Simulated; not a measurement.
# K2HgF2, r2SCAN: a self-consistent calculation at fixed positions

Program: an electronic-structure code (development build), plane waves with its own PAW datasets. The cell is a known structure type with other elements put in, then strained and with its atoms displaced. It was generated, and needn't be a real material.

## Input

Lengths are in Å, energies in eV and positions fractional. Keys for the starting density, mixing and convergence are left out.

```yaml
crystal:
  lattice:
    - [0.070583, 3.818691, -0.059965]
    - [3.990175, 0.070583, -0.023591]
    - [2.072059, 2.050583, -6.9893]
  atoms:
    - { symbol: K, position: [0.377516, 0.340604, 0.315729] }
    - { symbol: K, position: [0.593308, 0.692847, 0.691565] }
    - { symbol: Hg, position: [0.964063, 0.946896, 0.987987] }
    - { symbol: F, position: [0.160281, 0.183939, 0.716263] }
    - { symbol: F, position: [0.875422, 0.894397, 0.29258] }
kpoints:
  mp_grid: { grid: [5, 5, 3], shift: [0.5, 0.5, 0.5] }
magnetization:
  spin_polarized: false
scf:
  occupations: { method: fermi_dirac, width: 0.0134 }
  lower_state_search: "off"
hamiltonian:
  pseudopotentials: { kind: paw }
  xc: r2scan
basis:
  ecutwfc: 500
```

## Result

- Free energy: -18534.4559 eV per cell, -3706.8912 eV per atom (its zero depends on the PAW datasets)
- Energy extrapolated to zero smearing: -18534.4559 eV per cell
- Valence electrons: 52
- k-points at the start of the run: 38
- Spin: not polarised

Electrons near each atom are the smooth valence density's integral over a sphere (radii in Å: K 1.40, Hg 1.40, F 0.96). The spheres may overlap, only waves up to 11 Å⁻¹ are summed, and the values aren't ionic charges.

| Atom | Electrons |
|---|---|
| K 1 | 7.86 |
| K 2 | 7.88 |
| Hg 3 | 18.87 |
| F 4 | 6.82 |
| F 5 | 6.73 |

Long-wave Fourier components of the smooth valence density, as its integral over the cell times exp(-iG·r), in electrons:

| h k l | d, Å | Re | Im |
|---|---|---|---|
| 0 0 1 | 6.945 | 9.07 | 1.51 |
| 0 1 1 | 3.844 | 13.0 | 4.99 |
| 0 1 0 | 3.822 | 15.8 | 3.77 |
| 1 0 1 | 3.708 | 17.9 | 3.13 |
| 1 0 0 | 3.651 | 12.4 | 1.68 |
| 0 0 2 | 3.472 | -4.72 | 3.05 |
| 0 1 2 | 3.038 | 11.0 | 7.58 |
| 0 1 -1 | 3.005 | 12.2 | 4.76 |
| 1 0 2 | 2.990 | 11.6 | 6.82 |
| 1 0 -1 | 2.901 | 10.7 | 3.77 |
| 1 1 1 | 2.808 | 28.7 | 2.68 |
| 1 -1 0 | 2.709 | 29.9 | 1.77 |
| 1 1 2 | 2.631 | 1.22 | 8.60 |
| 1 1 0 | 2.576 | 4.98 | 6.68 |

This state isn't known to be the ground state.
